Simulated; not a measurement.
# SiLiAl, a composed functional: a self-consistent calculation at fixed positions

Program: an electronic-structure code (development build), plane waves with its own PAW datasets. The cell is a known structure type with other elements put in, at an estimated volume. It was generated, and needn't be a real material.

## Input

Lengths are in Å, energies in eV and positions fractional. Keys for the starting density, mixing and convergence are left out.

```yaml
crystal:
  lattice:
    - [0.0, 2.957853, 2.957853]
    - [2.957853, 0.0, 2.957853]
    - [2.957853, 2.957853, 0.0]
  atoms:
    - { symbol: Si, position: [0.5, 0.5, 0.5] }
    - { symbol: Li, position: [0.75, 0.75, 0.75] }
    - { symbol: Al, position: [0.25, 0.25, 0.25] }
kpoints:
  mp_grid: { grid: [3, 3, 3], shift: [0, 0, 0] }
magnetization:
  spin_polarized: false
scf:
  occupations: { method: fermi_dirac }
hamiltonian:
  pseudopotentials: { kind: paw }
  xc:
    exchange: pbe
    correlation: pbe
    exx: { coeff: 0.208, omega: 0.28 }
basis:
  ecutwfc: 420
```

## Result

The hybrid ran on the mesh above. Its free energy and density were then corrected to a 5×5×5 mesh, by adding the change that a PBE run showed between the two meshes.

- Free energy: -1379.4079 eV per cell, -459.8026 eV per atom (its zero depends on the PAW datasets)
- Valence electrons: 10
- k-points at the start of the run: 4
- Spin: not polarised

Electrons near each atom are the smooth valence density's integral over a sphere (radii in Å: Si 1.40, Li 1.40, Al 1.40). The spheres may overlap, only waves up to 11 Å⁻¹ are summed, and the values aren't ionic charges.

| Atom | Electrons |
|---|---|
| Si 1 | 3.48 |
| Li 2 | 2.92 |
| Al 3 | 2.09 |

Long-wave Fourier components of the smooth valence density, as its integral over the cell times exp(-iG·r), in electrons:

| h k l | d, Å | Re | Im |
|---|---|---|---|
| 0 0 1 | 3.415 | -1.57 | 1.20 |
| 0 1 0 | 3.415 | -1.57 | 1.20 |
| 1 0 0 | 3.415 | -1.57 | 1.20 |
| 1 1 1 | 3.415 | -1.57 | -1.20 |
| 0 1 1 | 2.958 | -1.21 | 0.00 |
| 1 0 1 | 2.958 | -1.21 | 0.00 |
| 1 1 0 | 2.958 | -1.21 | 0.00 |
| 0 1 -1 | 2.091 | 1.48 | 0.00 |
| 1 0 -1 | 2.091 | 1.48 | 0.00 |
| 1 1 2 | 2.091 | 1.48 | 0.00 |
| 1 2 1 | 2.091 | 1.48 | 0.00 |
| 1 -1 0 | 2.091 | 1.48 | 0.00 |
| 2 1 1 | 2.091 | 1.48 | 0.00 |
| 0 1 2 | 1.784 | 0.22 | -1.59 |

This state isn't known to be the ground state.
